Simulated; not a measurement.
# O6Se6Te, r2SCAN: a self-consistent calculation at fixed positions

Program: an electronic-structure code (development build), plane waves with its own PAW datasets. The cell is a known structure type with other elements put in, at an estimated volume. It was generated, and needn't be a real material.

## Input

Lengths are in Å, energies in eV and positions fractional. Keys for the starting density, mixing and convergence are left out.

```yaml
crystal:
  lattice:
    - [4.583619, 2.646357, 2.984624]
    - [-4.583619, 2.646357, 2.984624]
    - [0.0, -5.292705, 2.984624]
  atoms:
    - { symbol: O, position: [0.28648, 0.95303, 0.11821] }
    - { symbol: O, position: [0.11821, 0.28648, 0.95303] }
    - { symbol: O, position: [0.95303, 0.11821, 0.28648] }
    - { symbol: O, position: [0.71352, 0.04697, 0.88179] }
    - { symbol: O, position: [0.88179, 0.71352, 0.04697] }
    - { symbol: O, position: [0.04697, 0.88179, 0.71352] }
    - { symbol: Se, position: [0.15165, 0.28572, 0.57163] }
    - { symbol: Se, position: [0.57163, 0.15165, 0.28572] }
    - { symbol: Se, position: [0.28572, 0.57163, 0.15165] }
    - { symbol: Se, position: [0.84835, 0.71428, 0.42837] }
    - { symbol: Se, position: [0.42837, 0.84835, 0.71428] }
    - { symbol: Se, position: [0.71428, 0.42837, 0.84835] }
    - { symbol: Te, position: [0.0, 0.0, 0.0] }
kpoints:
  mp_grid: { grid: [3, 3, 3], shift: [0.5, 0.5, 0.5] }
magnetization:
  spin_polarized: false
scf:
  occupations: { method: fermi_dirac }
  lower_state_search: "off"
hamiltonian:
  pseudopotentials: { kind: paw }
  xc: r2scan
basis:
  ecutwfc: 500
```

## Result

- Free energy: -43254.7539 eV per cell, -3327.2888 eV per atom (its zero depends on the PAW datasets)
- Energy extrapolated to zero smearing: -43254.5762 eV per cell
- Valence electrons: 148
- k-points at the start of the run: 6
- Spin: not polarised

Electrons near each atom are the smooth valence density's integral over a sphere (radii in Å: O 0.95, Se 1.40, Te 1.40). The spheres may overlap, only waves up to 11 Å⁻¹ are summed, and the values aren't ionic charges.

| Atom | Electrons |
|---|---|
| O 1 | 5.75 |
| O 2 | 5.75 |
| O 3 | 5.75 |
| O 4 | 5.75 |
| O 5 | 5.75 |
| O 6 | 5.75 |
| Se 7 | 14.66 |
| Se 8 | 14.66 |
| Se 9 | 14.66 |
| Se 10 | 14.66 |
| Se 11 | 14.66 |
| Se 12 | 14.66 |
| Te 13 | 15.89 |

Long-wave Fourier components of the smooth valence density, as its integral over the cell times exp(-iG·r), in electrons:

| h k l | d, Å | Re | Im |
|---|---|---|---|
| 0 0 1 | 5.940 | 14.1 | 0.00 |
| 0 1 0 | 5.940 | 14.1 | 0.00 |
| 1 0 0 | 5.940 | 14.1 | 0.00 |
| 0 1 -1 | 4.584 | 5.78 | 0.00 |
| 1 0 -1 | 4.584 | 5.78 | 0.00 |
| 1 -1 0 | 4.584 | 5.78 | 0.00 |
| 0 1 1 | 3.900 | 0.94 | 0.00 |
| 1 0 1 | 3.900 | 0.94 | 0.00 |
| 1 1 0 | 3.900 | 0.94 | 0.00 |
| 1 1 -1 | 3.629 | -2.40 | 0.00 |
| 1 -1 1 | 3.629 | -2.40 | 0.00 |
| 1 -1 -1 | 3.629 | -2.40 | 0.00 |
| 1 1 1 | 2.985 | 57.6 | 0.00 |
| 0 0 2 | 2.970 | -3.46 | 0.00 |

This state isn't known to be the ground state.
